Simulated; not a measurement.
# C2Se2O4Hg2, a composed functional: a self-consistent calculation at fixed positions

Program: an electronic-structure code (development build), plane waves with its own PAW datasets. The cell is a known structure type with other elements put in, at an estimated volume, with no exact symmetry. It was generated, and needn't be a real material.

## Input

Lengths are in Å, energies in eV and positions fractional. Keys for the starting density, mixing and convergence are left out.

```yaml
crystal:
  lattice:
    - [2.91037648, 2.83162847, -0.07224388]
    - [2.8696157, -2.79038363, 0.08961976]
    - [0.80837322, 0.26460639, -8.90039991]
  atoms:
    - { symbol: C, position: [0.647166, 0.374485, 0.504089] }
    - { symbol: C, position: [0.341168, 0.613259, 0.493304] }
    - { symbol: Se, position: [0.282735, 0.276373, 0.865759] }
    - { symbol: Se, position: [0.698513, 0.709604, 0.119844] }
    - { symbol: O, position: [0.786841, 0.364994, 0.619251] }
    - { symbol: O, position: [0.69557, 0.243409, 0.387808] }
    - { symbol: O, position: [0.249129, 0.658443, 0.380349] }
    - { symbol: O, position: [0.341373, 0.764946, 0.62597] }
    - { symbol: Hg, position: [0.760287, 0.75384, 0.768225] }
    - { symbol: Hg, position: [0.222519, 0.270466, 0.215595] }
kpoints:
  mp_grid: { grid: [5, 5, 2], shift: [0.0, 0.5, 0.5] }
magnetization:
  spin_polarized: false
scf:
  occupations: { method: fermi_dirac }
  lower_state_search: "off"
hamiltonian:
  pseudopotentials: { kind: paw }
  xc: { exchange: { rpbe: 0.83, b88: 0.17 }, correlation: pbe }
basis:
  ecutwfc: 420
```

## Result

- Free energy: -41388.2419 eV per cell, -4138.8242 eV per atom (its zero depends on the PAW datasets)
- Energy extrapolated to zero smearing: -41388.1440 eV per cell
- Valence electrons: 104
- k-points at the start of the run: 25
- Spin: not polarised

Electrons near each atom are the smooth valence density's integral over a sphere (radii in Å: C 1.06, Se 1.40, O 0.95, Hg 1.40). The spheres may overlap, only waves up to 11 Å⁻¹ are summed, and the values aren't ionic charges.

| Atom | Electrons |
|---|---|
| C 1 | 6.19 |
| C 2 | 5.97 |
| Se 3 | 14.71 |
| Se 4 | 14.75 |
| O 5 | 6.08 |
| O 6 | 6.11 |
| O 7 | 6.22 |
| O 8 | 5.86 |
| Hg 9 | 18.57 |
| Hg 10 | 18.49 |

Long-wave Fourier components of the smooth valence density, as its integral over the cell times exp(-iG·r), in electrons:

| h k l | d, Å | Re | Im |
|---|---|---|---|
| 0 0 1 | 8.892 | 3.07 | 1.59 |
| 0 0 2 | 4.446 | -23.1 | -3.12 |
| 1 0 0 | 4.038 | -9.49 | 0.09 |
| 0 1 0 | 4.001 | -16.2 | 0.12 |
| 1 0 1 | 3.828 | -11.0 | -2.10 |
| 0 1 1 | 3.675 | -8.77 | 1.97 |
| 0 1 -1 | 3.623 | 16.0 | -3.17 |
| 1 0 -1 | 3.543 | 13.1 | -0.56 |
| 1 0 2 | 3.155 | 8.59 | 2.02 |
| 0 1 2 | 3.003 | 12.2 | 2.01 |
| 0 0 3 | 2.964 | -20.4 | -4.67 |
| 0 1 -2 | 2.946 | -16.7 | -1.80 |
| 1 1 0 | 2.879 | -25.0 | -3.28 |
| 1 0 -2 | 2.847 | -18.4 | 1.09 |

This state isn't known to be the ground state.
